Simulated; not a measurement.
# NaCH3F, a composed functional: a self-consistent calculation at fixed positions

Program: an electronic-structure code (development build), plane waves with its own PAW datasets. The system is an isolated atom, molecule or cluster in a periodic box.

## Input

Lengths are in Å, energies in eV and positions fractional. Keys for the starting density, mixing and convergence are left out.

```yaml
crystal:
  lattice:
    - [11.980506, 0.0, 0.0]
    - [0.0, 11.980506, 0.0]
    - [0.0, 0.0, 11.980506]
  atoms:
    - { symbol: Na, position: [0.5, 0.5, 0.5], spin: 1.0 }
    - { symbol: C, position: [0.654865333, 0.5, 0.607434808] }
    - { symbol: H, position: [0.630580068, 0.5, 0.695114867] }
    - { symbol: H, position: [0.704011278, 0.425621879, 0.589265106] }
    - { symbol: H, position: [0.704011278, 0.574378121, 0.589265106] }
    - { symbol: F, position: [0.343777766, 0.5, 0.608376132] }
kpoints:
  mp_grid: { grid: [1, 1, 1], shift: [0, 0, 0] }
magnetization:
  spin_polarized: true
scf:
  occupations: { method: gaussian, width: 0.0923 }
hamiltonian:
  pseudopotentials: { kind: paw }
  xc: { preset: r2scan0, exx: 0.158 }
basis:
  ecutwfc: 500
```

## Result

- Free energy: -2595.7065 eV per cell, -432.6178 eV per atom (its zero depends on the PAW datasets)
- Valence electrons: 23
- k-points at the start of the run: 1
- Spin: collinear
- Total spin moment of the cell: about 1.0 μB

Electrons near each atom are the smooth valence density's integral over a sphere (radii in Å: Na 1.40, C 1.06, H 0.66, F 0.96). The spheres may overlap, only waves up to 11 Å⁻¹ are summed, and the values aren't ionic charges. The spin moments are the program's own, from other spheres that don't overlap.

| Atom | Electrons | Spin moment, μB |
|---|---|---|
| Na 1 | 8.25 | 0.02 |
| C 2 | 4.24 | 0.18 |
| H 3 | 0.86 | 0.00 |
| H 4 | 0.87 | 0.00 |
| H 5 | 0.87 | 0.00 |
| F 6 | 6.66 | 0.05 |

Long-wave Fourier components of the smooth valence density, as its integral over the cell times exp(-iG·r), in electrons:

| h k l | d, Å | Re | Im |
|---|---|---|---|
| 0 0 1 | 11.980 | -19.1 | 9.14 |
| 0 1 0 | 11.980 | -22.3 | 0.00 |
| 1 0 0 | 11.980 | -15.8 | -0.65 |
| 0 1 1 | 8.472 | 18.5 | -8.80 |
| 0 1 -1 | 8.472 | 18.5 | 8.80 |
| 1 0 1 | 8.472 | 14.0 | -4.19 |
| 1 0 -1 | 8.472 | 13.2 | 5.52 |
| 1 1 0 | 8.472 | 15.4 | 0.85 |
| 1 -1 0 | 8.472 | 15.4 | 0.85 |
| 1 1 1 | 6.917 | -13.8 | 3.87 |
| 1 1 -1 | 6.917 | -12.8 | -5.52 |
| 1 -1 1 | 6.917 | -13.8 | 3.87 |
| 1 -1 -1 | 6.917 | -12.8 | -5.52 |
| 0 0 2 | 5.990 | 10.2 | -12.6 |

This state isn't known to be the ground state.
